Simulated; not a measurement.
# B2Re6, r2SCAN: a self-consistent calculation at fixed positions

Program: an electronic-structure code (development build), plane waves with its own PAW datasets. The cell is disordered. It was generated, and needn't be a real material.

## Input

Lengths are in Å, energies in eV and positions fractional. Keys for the starting density, mixing and convergence are left out.

```yaml
crystal:
  lattice:
    - [5.013731, 0.57473, -0.145025]
    - [0.2869, 4.300929, 0.470196]
    - [-0.314298, -0.136793, 4.976928]
  atoms:
    - { symbol: B, position: [0.261376, 0.580807, 0.910131] }
    - { symbol: B, position: [0.965051, 0.436413, 0.726805] }
    - { symbol: Re, position: [0.427395, 0.094068, 0.781874] }
    - { symbol: Re, position: [0.688109, 0.532049, 0.030066] }
    - { symbol: Re, position: [0.654252, 0.013877, 0.313081] }
    - { symbol: Re, position: [0.141271, 0.779833, 0.500459] }
    - { symbol: Re, position: [0.938111, 0.979251, 0.916242] }
    - { symbol: Re, position: [0.164666, 0.297681, 0.245687] }
kpoints:
  mp_grid: { grid: [4, 4, 4], shift: [0.0, 0.0, 0.0] }
magnetization:
  spin_polarized: false
scf:
  occupations: { method: tetrahedron }
  lower_state_search: "off"
hamiltonian:
  pseudopotentials: { kind: paw }
  xc: r2scan
basis:
  ecutwfc: 500
```

## Result

- Free energy: -65592.7811 eV per cell, -8199.0976 eV per atom (its zero depends on the PAW datasets)
- Valence electrons: 96
- k-points at the start of the run: 36
- Spin: not polarised

Electrons near each atom are the smooth valence density's integral over a sphere (radii in Å: B 1.15, Re 1.40). The spheres may overlap, only waves up to 11 Å⁻¹ are summed, and the values aren't ionic charges.

| Atom | Electrons |
|---|---|
| B 1 | 3.48 |
| B 2 | 3.11 |
| Re 3 | 14.05 |
| Re 4 | 14.25 |
| Re 5 | 13.99 |
| Re 6 | 14.29 |
| Re 7 | 14.44 |
| Re 8 | 14.22 |

Long-wave Fourier components of the smooth valence density, as its integral over the cell times exp(-iG·r), in electrons:

| h k l | d, Å | Re | Im |
|---|---|---|---|
| 0 0 1 | 4.944 | 9.72 | -3.96 |
| 1 0 0 | 4.940 | 4.65 | -1.09 |
| 0 1 0 | 4.249 | 15.3 | -2.91 |
| 1 0 -1 | 3.704 | -5.63 | 15.9 |
| 1 1 0 | 3.562 | -5.45 | 7.79 |
| 0 1 1 | 3.386 | -10.4 | -0.60 |
| 1 0 1 | 3.317 | 1.67 | 11.5 |
| 0 1 -1 | 3.081 | -0.95 | -11.4 |
| 1 -1 0 | 2.963 | 1.50 | -4.25 |
| 1 1 1 | 2.891 | 1.07 | -3.31 |
| 1 1 -1 | 2.889 | 0.73 | -15.7 |
| 1 -1 -1 | 2.704 | 1.74 | 1.81 |
| 0 0 2 | 2.472 | -1.71 | 10.5 |
| 2 0 0 | 2.470 | -2.91 | -12.4 |

This state isn't known to be the ground state.
